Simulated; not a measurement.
# Ag2Sb6Rb2, a composed functional: a self-consistent calculation at fixed positions

Program: an electronic-structure code (development build), plane waves with its own PAW datasets. The cell is a known structure type with other elements put in, at an estimated volume. It was generated, and needn't be a real material.

## Input

Lengths are in Å, energies in eV and positions fractional. Keys for the starting density, mixing and convergence are left out.

```yaml
crystal:
  lattice:
    - [-3.687739, 3.687739, 4.913104]
    - [3.687739, -3.687739, 4.913104]
    - [3.687739, 3.687739, -4.913104]
  atoms:
    - { symbol: Ag, position: [0.5, 0.0, 0.5] }
    - { symbol: Ag, position: [0.0, 0.5, 0.5] }
    - { symbol: Sb, position: [0.75, 0.25, 0.5] }
    - { symbol: Sb, position: [0.25, 0.75, 0.5] }
    - { symbol: Rb, position: [0.25, 0.25, 0.0] }
    - { symbol: Rb, position: [0.75, 0.75, 0.0] }
    - { symbol: Sb, position: [0.73, 0.23, 0.96] }
    - { symbol: Sb, position: [0.23, 0.27, 0.5] }
    - { symbol: Sb, position: [0.27, 0.77, 0.04] }
    - { symbol: Sb, position: [0.77, 0.73, 0.5] }
kpoints:
  mp_grid: { grid: [3, 3, 4], shift: [0.0, 0.0, 0.0] }
magnetization:
  spin_polarized: false
scf:
  occupations: { method: fermi_dirac }
  lower_state_search: "off"
hamiltonian:
  pseudopotentials: { kind: paw }
  xc: { exchange: { b88: 0.74, rpbe: 0.26 }, correlation: pbe }
basis:
  ecutwfc: 420
```

## Result

- Free energy: -60774.6500 eV per cell, -6077.4650 eV per atom (its zero depends on the PAW datasets)
- Energy extrapolated to zero smearing: -60774.5710 eV per cell
- Valence electrons: 146
- k-points at the start of the run: 14
- Spin: not polarised

Electrons near each atom are the smooth valence density's integral over a sphere (radii in Å: Ag 1.40, Sb 1.40, Rb 1.40). The spheres may overlap, only waves up to 11 Å⁻¹ are summed, and the values aren't ionic charges.

| Atom | Electrons |
|---|---|
| Ag 1 | 18.77 |
| Ag 2 | 18.77 |
| Sb 3 | 13.24 |
| Sb 4 | 13.24 |
| Rb 5 | 7.53 |
| Rb 6 | 7.53 |
| Sb 7 | 13.17 |
| Sb 8 | 13.17 |
| Sb 9 | 13.17 |
| Sb 10 | 13.17 |

Long-wave Fourier components of the smooth valence density, as its integral over the cell times exp(-iG·r), in electrons:

| h k l | d, Å | Re | Im |
|---|---|---|---|
| 0 0 1 | 5.215 | -44.5 | 0.00 |
| 1 -1 0 | 5.215 | -44.5 | 0.00 |
| 1 1 -1 | 4.913 | 43.1 | 0.00 |
| 1 -1 1 | 3.688 | 19.6 | 0.00 |
| 1 -1 -1 | 3.688 | 19.6 | 0.00 |
| 2 0 -1 | 3.576 | -18.6 | 0.00 |
| 0 2 -1 | 3.576 | -18.6 | 0.00 |
| 1 1 0 | 3.576 | -18.5 | 0.00 |
| 1 1 -2 | 3.576 | -18.6 | 0.00 |
| 0 1 1 | 3.127 | 9.05 | 0.00 |
| 0 1 -2 | 3.127 | -9.05 | 0.00 |
| 1 0 1 | 3.127 | -9.05 | 0.00 |
| 1 0 -2 | 3.127 | 9.05 | 0.00 |
| 1 -2 0 | 3.127 | -9.05 | 0.00 |

This state isn't known to be the ground state.
